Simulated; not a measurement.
# Cl4Os, a composed functional: a self-consistent calculation at fixed positions

Program: an electronic-structure code (development build), plane waves with its own PAW datasets. The cell is strained, with displaced atoms. It was generated, and needn't be a real material.

## Input

Lengths are in Å, energies in eV and positions fractional. Keys for the starting density, mixing and convergence are left out.

```yaml
crystal:
  lattice:
    - [3.820143, 4.172566, 0.161409]
    - [3.858261, -4.208867, -0.084972]
    - [-0.034319, -0.105347, -3.639063]
  atoms:
    - { symbol: Cl, position: [0.149741, 0.809679, 0.486213] }
    - { symbol: Cl, position: [0.805222, 0.190725, 0.507174] }
    - { symbol: Os, position: [0.985855, 0.023338, 0.993935] }
    - { symbol: Cl, position: [0.309856, 0.265063, 0.030138] }
    - { symbol: Cl, position: [0.704253, 0.698757, 0.007221] }
kpoints:
  mp_grid: { grid: [3, 3, 5], shift: [0.5, 0.0, 0.5] }
magnetization:
  spin_polarized: false
scf:
  occupations: { method: methfessel_paxton, width: 0.1972 }
  lower_state_search: "off"
hamiltonian:
  pseudopotentials: { kind: paw }
  xc: { exchange: { rpbe: 0.53, b88: 0.47 }, correlation: pbe }
basis:
  ecutwfc: 420
```

## Result

- Free energy: -15743.8631 eV per cell, -3148.7726 eV per atom (its zero depends on the PAW datasets)
- Energy extrapolated to zero smearing: -15743.8587 eV per cell
- Valence electrons: 44
- k-points at the start of the run: 23
- Spin: not polarised

Electrons near each atom are the smooth valence density's integral over a sphere (radii in Å: Cl 1.28, Os 1.40). The spheres may overlap, only waves up to 11 Å⁻¹ are summed, and the values aren't ionic charges.

| Atom | Electrons |
|---|---|
| Cl 1 | 6.28 |
| Cl 2 | 6.33 |
| Os 3 | 15.00 |
| Cl 4 | 6.30 |
| Cl 5 | 6.22 |

Long-wave Fourier components of the smooth valence density, as its integral over the cell times exp(-iG·r), in electrons:

| h k l | d, Å | Re | Im |
|---|---|---|---|
| 0 1 0 | 5.686 | 15.0 | -2.13 |
| 1 0 0 | 5.630 | 14.7 | 2.10 |
| 1 -1 0 | 4.185 | 14.6 | 0.28 |
| 1 1 0 | 3.838 | 11.9 | 0.00 |
| 0 0 1 | 3.634 | 10.5 | -0.77 |
| 1 0 -1 | 3.131 | 4.52 | 0.02 |
| 0 1 1 | 3.097 | 5.06 | -1.07 |
| 0 1 -1 | 3.028 | 5.01 | -1.85 |
| 1 0 1 | 2.981 | 2.65 | 0.99 |
| 0 2 0 | 2.843 | -2.23 | -3.80 |
| 1 -1 -1 | 2.827 | 18.9 | 1.99 |
| 2 0 0 | 2.815 | -0.03 | 1.00 |
| 1 -1 1 | 2.668 | 16.4 | 1.21 |
| 1 1 -1 | 2.665 | -2.92 | -2.42 |

This state isn't known to be the ground state.
